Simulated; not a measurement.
# Al2N2Zr2, Hartree-Fock: a self-consistent calculation at fixed positions

Program: an electronic-structure code (development build), plane waves with its own PAW datasets. The cell is a known structure type with other elements put in, at an estimated volume. It was generated, and needn't be a real material.

## Input

Lengths are in Å, energies in eV and positions fractional. Keys for the starting density, mixing and convergence are left out.

```yaml
crystal:
  lattice:
    - [1.677449, 2.905425, 0.0]
    - [-1.677449, 2.905425, 0.0]
    - [0.0, -1.93695, 8.586702]
  atoms:
    - { symbol: Al, position: [0.3868, 0.3868, 0.1604] }
    - { symbol: Al, position: [0.6132, 0.6132, 0.8396] }
    - { symbol: "N", position: [0.2039, 0.2039, 0.6117] }
    - { symbol: "N", position: [0.7961, 0.7961, 0.3883] }
    - { symbol: Zr, position: [0.1194, 0.1194, 0.3582] }
    - { symbol: Zr, position: [0.8806, 0.8806, 0.6418] }
kpoints:
  mp_grid: { grid: [4, 4, 1], shift: [0, 0, 0] }
magnetization:
  spin_polarized: false
scf:
  occupations: { method: fermi_dirac }
hamiltonian:
  pseudopotentials: { kind: paw }
  xc: hf
basis:
  ecutwfc: 420
```

## Result

The hybrid ran on the mesh above. Its free energy and density were then corrected to a 6×6×2 mesh, by adding the change that a PBE run showed between the two meshes.

- Free energy: -10077.0129 eV per cell, -1679.5021 eV per atom (its zero depends on the PAW datasets)
- Valence electrons: 40
- k-points at the start of the run: 7
- Spin: not polarised

Electrons near each atom are the smooth valence density's integral over a sphere (radii in Å: Al 1.40, N 1.02, Zr 1.40). The spheres may overlap, only waves up to 11 Å⁻¹ are summed, and the values aren't ionic charges.

| Atom | Electrons |
|---|---|
| Al 1 | 2.18 |
| Al 2 | 2.18 |
| N 3 | 5.51 |
| N 4 | 5.51 |
| Zr 5 | 11.09 |
| Zr 6 | 11.09 |

Long-wave Fourier components of the smooth valence density, as its integral over the cell times exp(-iG·r), in electrons:

| h k l | d, Å | Re | Im |
|---|---|---|---|
| 0 0 1 | 8.587 | -18.2 | 0.00 |
| 0 0 2 | 4.293 | -3.21 | 0.00 |
| 0 1 0 | 2.887 | 9.73 | 0.00 |
| 1 0 0 | 2.887 | 9.73 | 0.00 |
| 1 1 -1 | 2.887 | 9.81 | 0.00 |
| 0 0 3 | 2.862 | 12.7 | 0.00 |
| 0 1 -1 | 2.834 | -4.79 | 0.00 |
| 1 0 -1 | 2.834 | -4.79 | 0.00 |
| 1 1 0 | 2.834 | -4.73 | 0.00 |
| 0 1 1 | 2.648 | -7.89 | 0.00 |
| 1 0 1 | 2.648 | -7.89 | 0.00 |
| 1 1 -2 | 2.648 | -7.74 | 0.00 |
| 0 1 -2 | 2.531 | -1.17 | 0.00 |
| 1 0 -2 | 2.531 | -1.17 | 0.00 |

This state isn't known to be the ground state.
